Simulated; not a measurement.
# Ga2Ca2N2, r2SCAN: a self-consistent calculation at fixed positions

Program: an electronic-structure code (development build), plane waves with its own PAW datasets. The cell is strained, with displaced atoms. It was generated, and needn't be a real material.

## Input

Lengths are in Å, energies in eV and positions fractional. Keys for the starting density, mixing and convergence are left out.

```yaml
crystal:
  lattice:
    - [3.614962, 0.055671, 0.052602]
    - [0.055671, 3.559166, -0.112921]
    - [0.111362, -0.239064, 7.309553]
  atoms:
    - { symbol: Ga, position: [0.999506, 0.49403, 0.097703] }
    - { symbol: Ga, position: [0.490768, 0.976273, 0.934449] }
    - { symbol: Ca, position: [0.992136, 0.514909, 0.654153] }
    - { symbol: Ca, position: [0.490615, 0.995118, 0.365587] }
    - { symbol: "N", position: [0.997045, 0.500622, 0.316675] }
    - { symbol: "N", position: [0.535612, 0.986754, 0.675558] }
kpoints:
  mp_grid: { grid: [5, 5, 3], shift: [0.0, 0.5, 0.0] }
magnetization:
  spin_polarized: false
scf:
  occupations: { method: fermi_dirac, width: 0.0484 }
  lower_state_search: "off"
hamiltonian:
  pseudopotentials: { kind: paw }
  xc: r2scan
basis:
  ecutwfc: 500
```

## Result

- Free energy: -11997.5778 eV per cell, -1999.5963 eV per atom (its zero depends on the PAW datasets)
- Energy extrapolated to zero smearing: -11997.5729 eV per cell
- Valence electrons: 56
- k-points at the start of the run: 38
- Spin: not polarised

Electrons near each atom are the smooth valence density's integral over a sphere (radii in Å: Ga 1.40, Ca 1.40, N 1.02). The spheres may overlap, only waves up to 11 Å⁻¹ are summed, and the values aren't ionic charges.

| Atom | Electrons |
|---|---|
| Ga 1 | 13.04 |
| Ga 2 | 12.26 |
| Ca 3 | 8.60 |
| Ca 4 | 8.66 |
| N 5 | 5.11 |
| N 6 | 4.87 |

Long-wave Fourier components of the smooth valence density, as the integral over the cell of the density times exp(-iG·r), in electrons:

| h k l | d, Å | Re | Im |
|---|---|---|---|
| 0 0 1 | 7.296 | 5.93 | -1.52 |
| 0 0 2 | 3.648 | 2.03 | -1.98 |
| 1 0 0 | 3.612 | 0.13 | 0.37 |
| 0 1 0 | 3.552 | -0.09 | 2.26 |
| 0 1 -1 | 3.279 | 1.44 | -6.11 |
| 1 0 1 | 3.278 | -1.18 | -7.31 |
| 1 0 -1 | 3.198 | 0.74 | 5.58 |
| 0 1 1 | 3.115 | -1.22 | 6.77 |
| 0 1 -2 | 2.632 | 4.98 | -18.3 |
| 1 0 2 | 2.608 | -2.94 | -19.5 |
| 1 1 0 | 2.575 | -32.3 | -1.89 |
| 1 0 -2 | 2.527 | -5.60 | 17.5 |
| 1 -1 0 | 2.493 | -31.4 | 1.04 |
| 0 1 2 | 2.466 | 3.37 | 18.3 |

This state isn't known to be the ground state.
